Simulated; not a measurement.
# Cd2Pd6W8, a composed functional: a self-consistent calculation at fixed positions

Program: an electronic-structure code (development build), plane waves with its own PAW datasets. The cell is a known structure type with other elements put in, at an estimated volume. It was generated, and needn't be a real material.

## Input

Lengths are in Å, energies in eV and positions fractional. Keys for the starting density, mixing and convergence are left out.

```yaml
crystal:
  lattice:
    - [6.416393, 0.0, 0.0]
    - [0.0, 6.416393, 0.0]
    - [0.0, 0.0, 6.416393]
  atoms:
    - { symbol: Cd, position: [0.0, 0.0, 0.0] }
    - { symbol: Cd, position: [0.5, 0.5, 0.5] }
    - { symbol: Pd, position: [0.25, 0.0, 0.5] }
    - { symbol: Pd, position: [0.5, 0.75, 0.0] }
    - { symbol: Pd, position: [0.75, 0.0, 0.5] }
    - { symbol: Pd, position: [0.5, 0.25, 0.0] }
    - { symbol: Pd, position: [0.0, 0.5, 0.75] }
    - { symbol: Pd, position: [0.0, 0.5, 0.25] }
    - { symbol: W, position: [0.25, 0.25, 0.25] }
    - { symbol: W, position: [0.25, 0.75, 0.75] }
    - { symbol: W, position: [0.75, 0.75, 0.25] }
    - { symbol: W, position: [0.75, 0.25, 0.75] }
    - { symbol: W, position: [0.75, 0.75, 0.75] }
    - { symbol: W, position: [0.75, 0.25, 0.25] }
    - { symbol: W, position: [0.25, 0.25, 0.75] }
    - { symbol: W, position: [0.25, 0.75, 0.25] }
kpoints:
  mp_grid: { grid: [3, 3, 3], shift: [0.5, 0.5, 0.5] }
magnetization:
  spin_polarized: false
scf:
  occupations: { method: fermi_dirac }
  lower_state_search: "off"
hamiltonian:
  pseudopotentials: { kind: paw }
  xc: { exchange: b88, correlation: pbe }
basis:
  ecutwfc: 420
```

## Result

- Free energy: -141826.2855 eV per cell, -8864.1428 eV per atom (its zero depends on the PAW datasets)
- Energy extrapolated to zero smearing: -141825.9858 eV per cell
- Valence electrons: 260
- k-points at the start of the run: 4
- Spin: not polarised

Electrons near each atom are the smooth valence density's integral over a sphere (radii in Å: Cd 1.40, Pd 1.40, W 1.40). The spheres may overlap, only waves up to 11 Å⁻¹ are summed, and the values aren't ionic charges.

| Atom | Electrons |
|---|---|
| Cd 1 | 19.27 |
| Cd 2 | 19.27 |
| Pd 3 | 18.41 |
| Pd 4 | 18.41 |
| Pd 5 | 18.41 |
| Pd 6 | 18.41 |
| Pd 7 | 18.41 |
| Pd 8 | 18.41 |
| W 9 | 12.99 |
| W 10 | 12.99 |
| W 11 | 12.99 |
| W 12 | 12.99 |
| W 13 | 12.99 |
| W 14 | 12.99 |
| W 15 | 12.99 |
| W 16 | 12.99 |

Long-wave Fourier components of the smooth valence density, as its integral over the cell times exp(-iG·r), in electrons:

| h k l | d, Å | Re | Im |
|---|---|---|---|
| 0 1 1 | 4.537 | 3.71 | 0.00 |
| 0 1 -1 | 4.537 | 3.71 | 0.00 |
| 1 0 1 | 4.537 | 3.71 | 0.00 |
| 1 0 -1 | 4.537 | 3.71 | 0.00 |
| 1 1 0 | 4.537 | 3.71 | 0.00 |
| 1 -1 0 | 4.537 | 3.71 | 0.00 |
| 0 0 2 | 3.208 | -10.4 | 0.00 |
| 0 2 0 | 3.208 | -10.4 | 0.00 |
| 2 0 0 | 3.208 | -10.4 | 0.00 |
| 0 1 2 | 2.869 | 44.7 | 0.00 |
| 0 1 -2 | 2.869 | 44.7 | 0.00 |
| 0 2 1 | 2.869 | -44.7 | 0.00 |
| 0 2 -1 | 2.869 | -44.7 | 0.00 |
| 1 0 2 | 2.869 | -44.7 | 0.00 |

This state isn't known to be the ground state.
